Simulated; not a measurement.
# TmMn6Ge6, PBE: a self-consistent calculation at fixed positions

Program: an electronic-structure code (development build), plane waves with its own PAW datasets. The cell is strained, with displaced atoms. It was generated, and needn't be a real material.

## Input

Lengths are in Å, energies in eV and positions fractional. Keys for the starting density, mixing and convergence are left out.

```yaml
crystal:
  lattice:
    - [5.339112, 0.00152, 0.035504]
    - [-2.66824, 4.575034, -0.013035]
    - [0.055458, 0.008508, 8.348493]
  atoms:
    - { symbol: Tm, position: [0.99732, 0.022166, 0.976223] }
    - { symbol: Mn, position: [0.502563, 0.977271, 0.240879] }
    - { symbol: Mn, position: [0.479928, 0.463806, 0.255835] }
    - { symbol: Mn, position: [0.013762, 0.521802, 0.25918] }
    - { symbol: Mn, position: [0.017569, 0.49774, 0.743769] }
    - { symbol: Mn, position: [0.525099, 0.518481, 0.754653] }
    - { symbol: Mn, position: [0.486957, 0.978087, 0.758612] }
    - { symbol: Ge, position: [0.350141, 0.674428, 0.488413] }
    - { symbol: Ge, position: [0.686557, 0.347041, 0.498253] }
    - { symbol: Ge, position: [0.362812, 0.668117, 0.025747] }
    - { symbol: Ge, position: [0.648659, 0.315259, 0.992765] }
    - { symbol: Ge, position: [0.991581, 0.021946, 0.338252] }
    - { symbol: Ge, position: [0.015096, 0.996633, 0.645684] }
kpoints:
  mp_grid: { grid: [4, 4, 2], shift: [0.0, 0.0, 0.0] }
magnetization:
  spin_polarized: false
scf:
  occupations: { method: fermi_dirac }
  lower_state_search: "off"
hamiltonian:
  pseudopotentials: { kind: paw }
  xc: pbe
basis:
  ecutwfc: 420
```

## Result

- Free energy: -62074.5877 eV per cell, -4774.9683 eV per atom (its zero depends on the PAW datasets)
- Energy extrapolated to zero smearing: -62074.0769 eV per cell
- Valence electrons: 197
- k-points at the start of the run: 20
- Spin: not polarised

Electrons near each atom are the smooth valence density's integral over a sphere (radii in Å: Tm 1.40, Mn 1.40, Ge 1.40). The spheres may overlap, only waves up to 11 Å⁻¹ are summed, and the values aren't ionic charges.

| Atom | Electrons |
|---|---|
| Tm 1 | 20.95 |
| Mn 2 | 14.78 |
| Mn 3 | 14.74 |
| Mn 4 | 14.66 |
| Mn 5 | 14.55 |
| Mn 6 | 14.62 |
| Mn 7 | 14.61 |
| Ge 8 | 13.07 |
| Ge 9 | 13.01 |
| Ge 10 | 13.25 |
| Ge 11 | 13.12 |
| Ge 12 | 12.97 |
| Ge 13 | 12.94 |

Long-wave Fourier components of the smooth valence density, as its integral over the cell times exp(-iG·r), in electrons:

| h k l | d, Å | Re | Im |
|---|---|---|---|
| 0 0 1 | 8.348 | 6.36 | -0.16 |
| 1 0 0 | 4.612 | -8.74 | -1.28 |
| 1 -1 0 | 4.610 | -4.49 | 7.13 |
| 0 1 0 | 4.576 | -5.31 | -0.03 |
| 0 0 2 | 4.174 | -19.2 | 5.98 |
| 1 0 1 | 4.059 | -3.03 | 3.71 |
| 1 -1 1 | 4.054 | 10.2 | 5.82 |
| 1 -1 -1 | 4.018 | 3.05 | -0.09 |
| 1 0 -1 | 4.016 | 2.98 | -3.38 |
| 0 1 1 | 4.016 | 8.70 | -0.06 |
| 0 1 -1 | 4.009 | 10.1 | -5.91 |
| 1 0 2 | 3.114 | 4.61 | 8.48 |
| 1 -1 2 | 3.110 | 11.1 | 5.80 |
| 0 1 2 | 3.087 | 15.2 | -2.51 |

This state isn't known to be the ground state.
